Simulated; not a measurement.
# CdIn2Te4, r2SCAN: a self-consistent calculation at fixed positions

Program: an electronic-structure code (development build), plane waves with its own PAW datasets. The cell is a known structure type with other elements put in, then strained and with its atoms displaced. It was generated, and needn't be a real material.

## Input

Lengths are in Å, energies in eV and positions fractional. Keys for the starting density, mixing and convergence are left out.

```yaml
crystal:
  lattice:
    - [0.021618, 6.16718, 0.010217]
    - [6.146557, 0.021618, 0.015524]
    - [3.069043, 3.084497, -5.94899]
  atoms:
    - { symbol: Cd, position: [0.997859, 0.006281, 0.998574] }
    - { symbol: In, position: [0.749618, 0.257807, 0.508358] }
    - { symbol: In, position: [0.471906, 0.489916, 0.014603] }
    - { symbol: Te, position: [0.372936, 0.375743, 0.743368] }
    - { symbol: Te, position: [0.589728, 0.129552, 0.268717] }
    - { symbol: Te, position: [0.867188, 0.878024, 0.741837] }
    - { symbol: Te, position: [0.156777, 0.597875, 0.268188] }
kpoints:
  mp_grid: { grid: [4, 4, 3], shift: [0.0, 0.0, 0.0] }
magnetization:
  spin_polarized: false
scf:
  occupations: { method: cold, width: 0.1082 }
  lower_state_search: "off"
hamiltonian:
  pseudopotentials: { kind: paw }
  xc: r2scan
basis:
  ecutwfc: 500
```

## Result

- Free energy: -47472.4718 eV per cell, -6781.7817 eV per atom (its zero depends on the PAW datasets)
- Energy extrapolated to zero smearing: -47472.4718 eV per cell
- Valence electrons: 110
- k-points at the start of the run: 26
- Spin: not polarised

Electrons near each atom are the smooth valence density's integral over a sphere (radii in Å: Cd 1.40, In 1.40, Te 1.40). The spheres may overlap, only waves up to 11 Å⁻¹ are summed, and the values aren't ionic charges.

| Atom | Electrons |
|---|---|
| Cd 1 | 18.79 |
| In 2 | 11.71 |
| In 3 | 11.82 |
| Te 4 | 14.33 |
| Te 5 | 14.28 |
| Te 6 | 14.28 |
| Te 7 | 14.37 |

Long-wave Fourier components of the smooth valence density, as its integral over the cell times exp(-iG·r), in electrons:

| h k l | d, Å | Re | Im |
|---|---|---|---|
| 0 0 1 | 5.962 | 13.3 | -0.11 |
| 1 0 0 | 5.485 | 2.63 | 5.31 |
| 0 1 0 | 5.474 | 4.66 | -14.1 |
| 1 0 1 | 5.470 | 2.37 | -7.23 |
| 0 1 1 | 5.452 | 6.03 | 12.3 |
| 1 1 1 | 4.369 | 16.0 | -0.31 |
| 1 -1 0 | 4.338 | 17.2 | 3.87 |
| 1 1 0 | 3.534 | 29.6 | 44.0 |
| 1 1 2 | 3.514 | 31.0 | -43.2 |
| 1 -1 1 | 3.510 | 33.4 | 42.4 |
| 1 -1 -1 | 3.506 | 32.6 | -38.3 |
| 1 0 -1 | 3.346 | 10.5 | -12.7 |
| 0 1 -1 | 3.345 | 7.72 | 4.80 |
| 1 0 2 | 3.336 | 11.0 | 10.5 |

This state isn't known to be the ground state.
